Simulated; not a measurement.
# ThSe2, r2SCAN: a self-consistent calculation at fixed positions

Program: an electronic-structure code (development build), plane waves with its own PAW datasets. The cell is a known structure type with other elements put in, at an estimated volume. It was generated, and needn't be a real material.

## Input

Lengths are in Å, energies in eV and positions fractional. Keys for the starting density, mixing and convergence are left out.

```yaml
crystal:
  lattice:
    - [-2.556816, 2.556816, 3.136777]
    - [2.556816, -2.556816, 3.136777]
    - [2.556816, 2.556816, -3.136777]
  atoms:
    - { symbol: Th, position: [0.0, 0.0, 0.0] }
    - { symbol: Se, position: [0.75, 0.25, 0.5] }
    - { symbol: Se, position: [0.25, 0.75, 0.5] }
kpoints:
  mp_grid: { grid: [5, 5, 5], shift: [0.0, 0.0, 0.0] }
magnetization:
  spin_polarized: false
scf:
  occupations: { method: fermi_dirac }
  lower_state_search: "off"
hamiltonian:
  pseudopotentials: { kind: paw }
  xc: r2scan
basis:
  ecutwfc: 500
```

## Result

- Free energy: -24206.3939 eV per cell, -8068.7980 eV per atom (its zero depends on the PAW datasets)
- Energy extrapolated to zero smearing: -24206.3932 eV per cell
- Valence electrons: 44
- k-points at the start of the run: 18
- Spin: not polarised

Electrons near each atom are the smooth valence density's integral over a sphere (radii in Å: Th 1.40, Se 1.40). The spheres may overlap, only waves up to 11 Å⁻¹ are summed, and the values aren't ionic charges.

| Atom | Electrons |
|---|---|
| Th 1 | 8.49 |
| Se 2 | 15.26 |
| Se 3 | 15.26 |

Long-wave Fourier components of the smooth valence density, as the integral over the cell of the density times exp(-iG·r), in electrons:

| h k l | d, Å | Re | Im |
|---|---|---|---|
| 0 1 0 | 3.964 | 5.94 | 0.00 |
| 0 1 -1 | 3.964 | 5.94 | 0.00 |
| 1 0 0 | 3.964 | 5.94 | 0.00 |
| 1 0 -1 | 3.964 | 5.94 | 0.00 |
| 0 0 1 | 3.616 | -19.3 | 0.00 |
| 1 -1 0 | 3.616 | -19.3 | 0.00 |
| 1 1 -1 | 3.137 | -18.4 | 0.00 |
| 1 -1 1 | 2.557 | 22.1 | 0.00 |
| 1 -1 -1 | 2.557 | 22.1 | 0.00 |
| 0 2 -1 | 2.369 | 20.5 | 0.00 |
| 1 1 0 | 2.369 | 20.5 | 0.00 |
| 1 1 -2 | 2.369 | 20.5 | 0.00 |
| 2 0 -1 | 2.369 | 20.5 | 0.00 |
| 0 1 1 | 2.149 | 1.46 | 0.00 |

This state isn't known to be the ground state.
